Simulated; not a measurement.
# VTl4Sr2, r2SCAN: a self-consistent calculation at fixed positions

Program: an electronic-structure code (development build), plane waves with its own PAW datasets. The cell is a known structure type with other elements put in, at an estimated volume. It was generated, and needn't be a real material.

## Input

Lengths are in Å, energies in eV and positions fractional. Keys for the starting density, mixing and convergence are left out.

```yaml
crystal:
  lattice:
    - [0.0, 4.769752, 0.0]
    - [4.769752, 0.0, 0.0]
    - [2.384876, 2.384876, -7.705223]
  atoms:
    - { symbol: V, position: [0.0, 0.0, 0.0] }
    - { symbol: Tl, position: [0.5, 0.0, 0.0] }
    - { symbol: Tl, position: [0.0, 0.5, 0.0] }
    - { symbol: Tl, position: [0.146, 0.146, 0.708] }
    - { symbol: Tl, position: [0.854, 0.854, 0.292] }
    - { symbol: Sr, position: [0.354, 0.354, 0.292] }
    - { symbol: Sr, position: [0.646, 0.646, 0.708] }
kpoints:
  mp_grid: { grid: [4, 4, 3], shift: [0.5, 0.5, 0.5] }
magnetization:
  spin_polarized: false
scf:
  occupations: { method: fermi_dirac }
  lower_state_search: "off"
hamiltonian:
  pseudopotentials: { kind: paw }
  xc: r2scan
basis:
  ecutwfc: 500
```

## Result

- Free energy: -55858.0190 eV per cell, -7979.7170 eV per atom (its zero depends on the PAW datasets)
- Energy extrapolated to zero smearing: -55857.9595 eV per cell
- Valence electrons: 85
- k-points at the start of the run: 16
- Spin: not polarised

Electrons near each atom are the smooth valence density's integral over a sphere (radii in Å: V 1.40, Tl 1.40, Sr 1.40). The spheres may overlap, only waves up to 11 Å⁻¹ are summed, and the values aren't ionic charges.

| Atom | Electrons |
|---|---|
| V 1 | 13.52 |
| Tl 2 | 11.77 |
| Tl 3 | 11.77 |
| Tl 4 | 11.66 |
| Tl 5 | 11.66 |
| Sr 6 | 8.08 |
| Sr 7 | 8.08 |

Long-wave Fourier components of the smooth valence density, as its integral over the cell times exp(-iG·r), in electrons:

| h k l | d, Å | Re | Im |
|---|---|---|---|
| 0 0 1 | 7.705 | 24.8 | 0.00 |
| 0 1 0 | 4.556 | 14.2 | 0.00 |
| 0 1 1 | 4.556 | 14.2 | 0.00 |
| 1 0 0 | 4.556 | 14.2 | 0.00 |
| 1 0 1 | 4.556 | 14.2 | 0.00 |
| 0 0 2 | 3.853 | 2.20 | 0.00 |
| 0 1 2 | 3.495 | 4.45 | 0.00 |
| 0 1 -1 | 3.495 | 4.45 | 0.00 |
| 1 0 2 | 3.495 | 4.45 | 0.00 |
| 1 0 -1 | 3.495 | 4.45 | 0.00 |
| 1 1 1 | 3.373 | 19.6 | 0.00 |
| 1 -1 0 | 3.373 | 19.6 | 0.00 |
| 1 1 0 | 3.090 | -11.9 | 0.00 |
| 1 1 2 | 3.090 | -11.9 | 0.00 |

This state isn't known to be the ground state.
